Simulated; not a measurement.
# Br2Gd2O2, Hartree-Fock: a self-consistent calculation at fixed positions

Program: an electronic-structure code (development build), plane waves with its own PAW datasets. The cell is a known structure type with other elements put in, then strained and with its atoms displaced. It was generated, and needn't be a real material.

## Input

Lengths are in Å, energies in eV and positions fractional. Keys for the starting density, mixing and convergence are left out.

```yaml
crystal:
  lattice:
    - [3.898792, -0.008008, 0.000834]
    - [-0.008008, 3.891303, -0.003876]
    - [0.001831, -0.00851, 8.552004]
  atoms:
    - { symbol: Br, position: [0.988548, 0.542955, 0.657702] }
    - { symbol: Br, position: [0.492002, 0.974957, 0.334904] }
    - { symbol: Gd, position: [0.010442, 0.437833, 0.137194], spin: 7.0 }
    - { symbol: Gd, position: [0.444764, 0.982134, 0.847637], spin: 7.0 }
    - { symbol: O, position: [0.975202, 0.943577, 0.023901] }
    - { symbol: O, position: [0.570715, 0.490862, 0.973967] }
kpoints:
  mp_grid: { grid: [3, 3, 1], shift: [0, 0, 0] }
magnetization:
  spin_polarized: true
scf:
  occupations: { method: fermi_dirac, width: 0.032 }
hamiltonian:
  pseudopotentials: { kind: paw }
  xc: hf
basis:
  ecutwfc: 420
```

## Result

The hybrid ran on the mesh above. Its free energy and density were then corrected to a 5×5×2 mesh, by adding the change that a PBE run showed between the two meshes.

- Free energy: -25097.5373 eV per cell, -4182.9229 eV per atom (its zero depends on the PAW datasets)
- Valence electrons: 62
- k-points at the start of the run: 5
- Spin: collinear
- Total spin moment of the cell: about 14.0 μB

Electrons near each atom are the smooth valence density's integral over a sphere (radii in Å: Br 1.40, Gd 1.40, O 0.95). The spheres may overlap, only waves up to 11 Å⁻¹ are summed, and the values aren't ionic charges. The spin moments are the program's own, from other spheres that don't overlap.

| Atom | Electrons | Spin moment, μB |
|---|---|---|
| Br 1 | 6.21 | -0.01 |
| Br 2 | 6.20 | -0.01 |
| Gd 3 | 15.63 | 6.92 |
| Gd 4 | 15.47 | 6.95 |
| O 5 | 5.91 | -0.06 |
| O 6 | 5.89 | -0.06 |

Long-wave Fourier components of the smooth valence density, as the integral over the cell of the density times exp(-iG·r), in electrons:

| h k l | d, Å | Re | Im |
|---|---|---|---|
| 0 0 1 | 8.552 | 25.1 | 0.82 |
| 0 0 2 | 4.276 | 0.10 | -0.65 |
| 1 0 0 | 3.899 | 1.18 | -1.86 |
| 0 1 0 | 3.891 | 0.63 | 0.03 |
| 1 0 1 | 3.548 | 3.60 | -12.8 |
| 1 0 -1 | 3.547 | -0.44 | 13.0 |
| 0 1 -1 | 3.545 | 3.94 | -11.3 |
| 0 1 1 | 3.539 | -5.06 | 8.19 |
| 1 0 2 | 2.882 | 4.65 | -22.5 |
| 0 1 -2 | 2.881 | 1.58 | -19.5 |
| 1 0 -2 | 2.880 | -0.14 | 30.0 |
| 0 1 2 | 2.875 | -6.33 | 21.3 |
| 0 0 3 | 2.851 | -4.86 | -2.10 |
| 1 -1 0 | 2.760 | -14.4 | -1.57 |

This state isn't known to be the ground state. The atoms' spin moments are those before the correction to the finer mesh.
